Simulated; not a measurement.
# Y2Na2C3O9, r2SCAN: a self-consistent calculation at fixed positions

Program: an electronic-structure code (development build), plane waves with its own PAW datasets. The cell is a known structure type with other elements put in, then strained and with its atoms displaced. It was generated, and needn't be a real material.

## Input

Lengths are in Å, energies in eV and positions fractional. Keys for the starting density, mixing and convergence are left out.

```yaml
crystal:
  lattice:
    - [-4.884013, 0.008428, -0.020034]
    - [0.02379, -5.465204, 3.565858]
    - [0.004995, 5.452708, 3.546464]
  atoms:
    - { symbol: "Y", position: [0.508959, 0.774613, 0.213509] }
    - { symbol: "Y", position: [0.460284, 0.20814, 0.769882] }
    - { symbol: Na, position: [0.987044, 0.916519, 0.933267] }
    - { symbol: Na, position: [0.507086, 0.618395, 0.609123] }
    - { symbol: C, position: [0.993456, 0.872986, 0.462029] }
    - { symbol: C, position: [0.995756, 0.482021, 0.861269] }
    - { symbol: O, position: [0.020655, 0.907558, 0.295262] }
    - { symbol: O, position: [0.978818, 0.305494, 0.905643] }
    - { symbol: O, position: [0.772428, 0.863978, 0.551112] }
    - { symbol: O, position: [0.209531, 0.560268, 0.843623] }
    - { symbol: O, position: [0.228496, 0.902511, 0.55604] }
    - { symbol: O, position: [0.794542, 0.567061, 0.873961] }
    - { symbol: C, position: [0.529358, 0.233904, 0.241407] }
    - { symbol: O, position: [0.48693, 0.041716, 0.042952] }
    - { symbol: O, position: [0.479605, 0.230248, 0.42726] }
    - { symbol: O, position: [0.502014, 0.399492, 0.207709] }
kpoints:
  mp_grid: { grid: [4, 3, 3], shift: [0.0, 0.0, 0.0] }
magnetization:
  spin_polarized: false
scf:
  occupations: { method: fermi_dirac }
  lower_state_search: "off"
hamiltonian:
  pseudopotentials: { kind: paw }
  xc: r2scan
basis:
  ecutwfc: 500
```

## Result

- Free energy: -16573.7210 eV per cell, -1035.8576 eV per atom (its zero depends on the PAW datasets)
- Energy extrapolated to zero smearing: -16573.6510 eV per cell
- Valence electrons: 106
- k-points at the start of the run: 19
- Spin: not polarised

Electrons near each atom are the smooth valence density's integral over a sphere (radii in Å: Y 1.40, Na 1.40, C 1.06, O 0.95). The spheres may overlap, only waves up to 11 Å⁻¹ are summed, and the values aren't ionic charges.

| Atom | Electrons |
|---|---|
| Y 1 | 8.84 |
| Y 2 | 8.86 |
| Na 3 | 8.36 |
| Na 4 | 8.53 |
| C 5 | 6.63 |
| C 6 | 7.24 |
| O 7 | 6.15 |
| O 8 | 5.99 |
| O 9 | 6.10 |
| O 10 | 6.20 |
| O 11 | 6.10 |
| O 12 | 6.34 |
| C 13 | 6.25 |
| O 14 | 5.89 |
| O 15 | 6.08 |
| O 16 | 6.14 |

Long-wave Fourier components of the smooth valence density, as its integral over the cell times exp(-iG·r), in electrons:

| h k l | d, Å | Re | Im |
|---|---|---|---|
| 0 1 0 | 5.969 | 6.29 | 7.53 |
| 0 0 1 | 5.950 | 4.67 | 7.54 |
| 0 1 -1 | 5.459 | -8.94 | 2.28 |
| 1 0 0 | 4.884 | -13.5 | -0.92 |
| 1 -1 0 | 3.796 | 10.3 | -13.6 |
| 1 0 -1 | 3.784 | 8.98 | -9.30 |
| 1 0 1 | 3.766 | 11.9 | 12.9 |
| 1 1 0 | 3.764 | 4.73 | 9.52 |
| 1 -1 1 | 3.646 | -13.5 | -0.88 |
| 1 1 -1 | 3.634 | -10.8 | 4.91 |
| 0 1 1 | 3.556 | -4.69 | -17.5 |
| 0 2 -1 | 3.244 | -3.74 | -9.58 |
| 0 1 -2 | 3.235 | 3.17 | 9.98 |
| 0 2 0 | 2.984 | 0.69 | 10.3 |

This state isn't known to be the ground state.
